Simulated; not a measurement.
# Ca4Se4, PBE: a self-consistent calculation at fixed positions

Program: an electronic-structure code (development build), plane waves with its own PAW datasets. The cell is strained, with displaced atoms. It was generated, and needn't be a real material.

## Input

Lengths are in Å, energies in eV and positions fractional. Keys for the starting density, mixing and convergence are left out.

```yaml
crystal:
  lattice:
    - [-5.865684, 0.003326, 0.024293]
    - [-0.024293, 0.0336, 5.866627]
    - [2.917369, 5.912252, 2.954768]
  atoms:
    - { symbol: Ca, position: [0.03434, 0.956205, 0.060203] }
    - { symbol: Ca, position: [0.466272, 0.501502, 0.002185] }
    - { symbol: Ca, position: [0.797388, 0.718894, 0.55264] }
    - { symbol: Ca, position: [0.211022, 0.270287, 0.506171] }
    - { symbol: Se, position: [0.677912, 0.313942, 0.445935] }
    - { symbol: Se, position: [0.270068, 0.746052, 0.496822] }
    - { symbol: Se, position: [0.01752, 0.391281, 0.046296] }
    - { symbol: Se, position: [0.522196, 0.975213, 0.009775] }
kpoints:
  mp_grid: { grid: [4, 4, 3], shift: [0.0, 0.5, 0.0] }
magnetization:
  spin_polarized: false
scf:
  occupations: { method: fermi_dirac }
  lower_state_search: "off"
hamiltonian:
  pseudopotentials: { kind: paw }
  xc: pbe
basis:
  ecutwfc: 420
```

## Result

- Free energy: -29158.0556 eV per cell, -3644.7569 eV per atom (its zero depends on the PAW datasets)
- Energy extrapolated to zero smearing: -29158.0556 eV per cell
- Valence electrons: 104
- k-points at the start of the run: 24
- Spin: not polarised

Electrons near each atom are the smooth valence density's integral over a sphere (radii in Å: Ca 1.40, Se 1.40). The spheres may overlap, only waves up to 11 Å⁻¹ are summed, and the values aren't ionic charges.

| Atom | Electrons |
|---|---|
| Ca 1 | 8.63 |
| Ca 2 | 8.54 |
| Ca 3 | 8.43 |
| Ca 4 | 8.47 |
| Se 5 | 15.16 |
| Se 6 | 15.22 |
| Se 7 | 15.22 |
| Se 8 | 15.12 |

Long-wave Fourier components of the smooth valence density, as its integral over the cell times exp(-iG·r), in electrons:

| h k l | d, Å | Re | Im |
|---|---|---|---|
| 0 0 1 | 5.897 | 0.11 | -10.4 |
| 0 1 1 | 5.276 | 2.77 | -4.72 |
| 1 0 0 | 5.254 | -3.75 | -4.32 |
| 1 0 -1 | 5.250 | 1.59 | 2.79 |
| 0 1 0 | 5.229 | -5.70 | -3.56 |
| 1 1 0 | 4.165 | 1.97 | -6.25 |
| 1 -1 -1 | 4.131 | 0.60 | 12.7 |
| 1 1 1 | 3.416 | -22.3 | -9.29 |
| 1 -1 -2 | 3.395 | -22.9 | 11.6 |
| 1 1 -1 | 3.388 | -18.8 | 1.19 |
| 1 -1 0 | 3.372 | -16.4 | 2.48 |
| 0 1 2 | 3.283 | 3.26 | -3.46 |
| 1 0 1 | 3.267 | 3.06 | -2.43 |
| 1 0 -2 | 3.264 | -1.40 | 6.86 |

This state isn't known to be the ground state.
